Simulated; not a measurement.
# Cs2I2O6, r2SCAN: a self-consistent calculation at fixed positions

Program: an electronic-structure code (development build), plane waves with its own PAW datasets. The cell is strained, with displaced atoms. It was generated, and needn't be a real material.

## Input

Lengths are in Å, energies in eV and positions fractional. Keys for the starting density, mixing and convergence are left out.

```yaml
crystal:
  lattice:
    - [3.35616, 5.797308, 0.010696]
    - [-3.354289, 1.936396, 2.728211]
    - [3.359113, -1.92406, 5.453606]
  atoms:
    - { symbol: Cs, position: [0.977847, 0.280936, 0.280788] }
    - { symbol: Cs, position: [0.478649, 0.35553, 0.812515] }
    - { symbol: I, position: [0.026015, 0.805442, 0.801031] }
    - { symbol: I, position: [0.452082, 0.855597, 0.293531] }
    - { symbol: O, position: [0.996504, 0.390363, 0.79506] }
    - { symbol: O, position: [0.50286, 0.383438, 0.310238] }
    - { symbol: O, position: [0.21809, 0.815325, 0.62727] }
    - { symbol: O, position: [0.692248, 0.828749, 0.137181] }
    - { symbol: O, position: [0.291802, 0.797306, 0.082366] }
    - { symbol: O, position: [0.824399, 0.796373, 0.631556] }
kpoints:
  mp_grid: { grid: [3, 4, 3], shift: [0.5, 0.5, 0.5] }
magnetization:
  spin_polarized: false
scf:
  occupations: { method: gaussian, width: 0.2083 }
  lower_state_search: "off"
hamiltonian:
  pseudopotentials: { kind: paw }
  xc: r2scan
basis:
  ecutwfc: 500
```

## Result

- Free energy: -29830.9707 eV per cell, -2983.0971 eV per atom (its zero depends on the PAW datasets)
- Energy extrapolated to zero smearing: -29830.9707 eV per cell
- Valence electrons: 88
- k-points at the start of the run: 18
- Spin: not polarised

Electrons near each atom are the smooth valence density's integral over a sphere (radii in Å: Cs 1.40, I 1.40, O 0.95). The spheres may overlap, only waves up to 11 Å⁻¹ are summed, and the values aren't ionic charges.

| Atom | Electrons |
|---|---|
| Cs 1 | 6.69 |
| Cs 2 | 6.70 |
| I 3 | 16.10 |
| I 4 | 15.36 |
| O 5 | 5.61 |
| O 6 | 5.47 |
| O 7 | 5.84 |
| O 8 | 5.60 |
| O 9 | 5.75 |
| O 10 | 5.76 |

Long-wave Fourier components of the smooth valence density, as the integral over the cell of the density times exp(-iG·r), in electrons:

| h k l | d, Å | Re | Im |
|---|---|---|---|
| 1 0 0 | 6.699 | 0.67 | -7.05 |
| 0 0 1 | 6.688 | 2.28 | 0.79 |
| 1 0 1 | 4.742 | 4.11 | 27.9 |
| 0 1 0 | 4.737 | 7.47 | 25.6 |
| 1 0 -1 | 4.723 | 1.65 | -29.6 |
| 0 1 -1 | 3.872 | 3.03 | 6.52 |
| 1 -1 0 | 3.868 | -6.83 | -4.21 |
| 1 1 0 | 3.868 | 4.12 | -0.89 |
| 0 1 1 | 3.859 | -4.61 | -3.75 |
| 1 -1 1 | 3.356 | 20.2 | 7.80 |
| 2 0 0 | 3.349 | 20.5 | 5.87 |
| 1 1 -1 | 3.349 | 22.1 | -3.87 |
| 1 1 1 | 3.347 | -20.8 | 8.07 |
| 0 0 2 | 3.344 | -29.9 | 3.31 |

This state isn't known to be the ground state.
